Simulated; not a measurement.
# Ti2Ge4, a composed functional: a self-consistent calculation at fixed positions

Program: an electronic-structure code (development build), plane waves with its own PAW datasets. The cell is strained, with displaced atoms. It was generated, and needn't be a real material.

## Input

Lengths are in Å, energies in eV and positions fractional. Keys for the starting density, mixing and convergence are left out.

```yaml
crystal:
  lattice:
    - [-0.021015, 2.500818, 4.185638]
    - [-0.03263, -2.390388, 4.121005]
    - [4.339261, 2.455837, 0.004651]
  atoms:
    - { symbol: Ti, position: [0.999715, 0.987378, 0.969673] }
    - { symbol: Ti, position: [0.269663, 0.239488, 0.507294] }
    - { symbol: Ge, position: [0.666243, 0.33853, 0.628323] }
    - { symbol: Ge, position: [0.346054, 0.639032, 0.30025] }
    - { symbol: Ge, position: [0.627576, 0.874762, 0.833186] }
    - { symbol: Ge, position: [0.952318, 0.556956, 0.157488] }
kpoints:
  mp_grid: { grid: [5, 5, 4], shift: [0.0, 0.5, 0.5] }
magnetization:
  spin_polarized: false
scf:
  occupations: { method: gaussian, width: 0.127 }
  lower_state_search: "off"
hamiltonian:
  pseudopotentials: { kind: paw }
  xc: { exchange: { slater: 0.72, pbe: 0.28 }, correlation: pbe }
basis:
  ecutwfc: 420
```

## Result

- Free energy: -21747.7334 eV per cell, -3624.6222 eV per atom (its zero depends on the PAW datasets)
- Energy extrapolated to zero smearing: -21747.7214 eV per cell
- Valence electrons: 80
- k-points at the start of the run: 50
- Spin: not polarised

Electrons near each atom are the smooth valence density's integral over a sphere (radii in Å: Ti 1.40, Ge 1.40). The spheres may overlap, only waves up to 11 Å⁻¹ are summed, and the values aren't ionic charges.

| Atom | Electrons |
|---|---|
| Ti 1 | 11.23 |
| Ti 2 | 11.23 |
| Ge 3 | 13.33 |
| Ge 4 | 13.31 |
| Ge 5 | 13.34 |
| Ge 6 | 13.32 |

Long-wave Fourier components of the smooth valence density, as its integral over the cell times exp(-iG·r), in electrons:

| h k l | d, Å | Re | Im |
|---|---|---|---|
| 0 0 1 | 4.333 | 0.36 | -0.06 |
| 1 1 0 | 4.152 | -0.05 | 2.82 |
| 1 0 0 | 3.829 | -1.21 | 2.91 |
| 1 0 1 | 3.822 | -1.80 | -1.17 |
| 0 1 -1 | 3.770 | 0.90 | -0.30 |
| 0 1 0 | 3.739 | -6.03 | 2.67 |
| 1 1 -1 | 3.018 | -6.65 | 1.91 |
| 1 1 1 | 2.979 | -4.12 | -0.98 |
| 1 -1 1 | 2.445 | 1.47 | 11.2 |
| 1 0 -1 | 2.394 | 27.1 | 16.5 |
| 1 0 2 | 2.389 | 16.3 | -13.3 |
| 0 1 -2 | 2.386 | 24.5 | -30.1 |
| 0 1 1 | 2.362 | 17.3 | 28.2 |
| 2 1 0 | 2.351 | -3.56 | -1.80 |

This state isn't known to be the ground state.
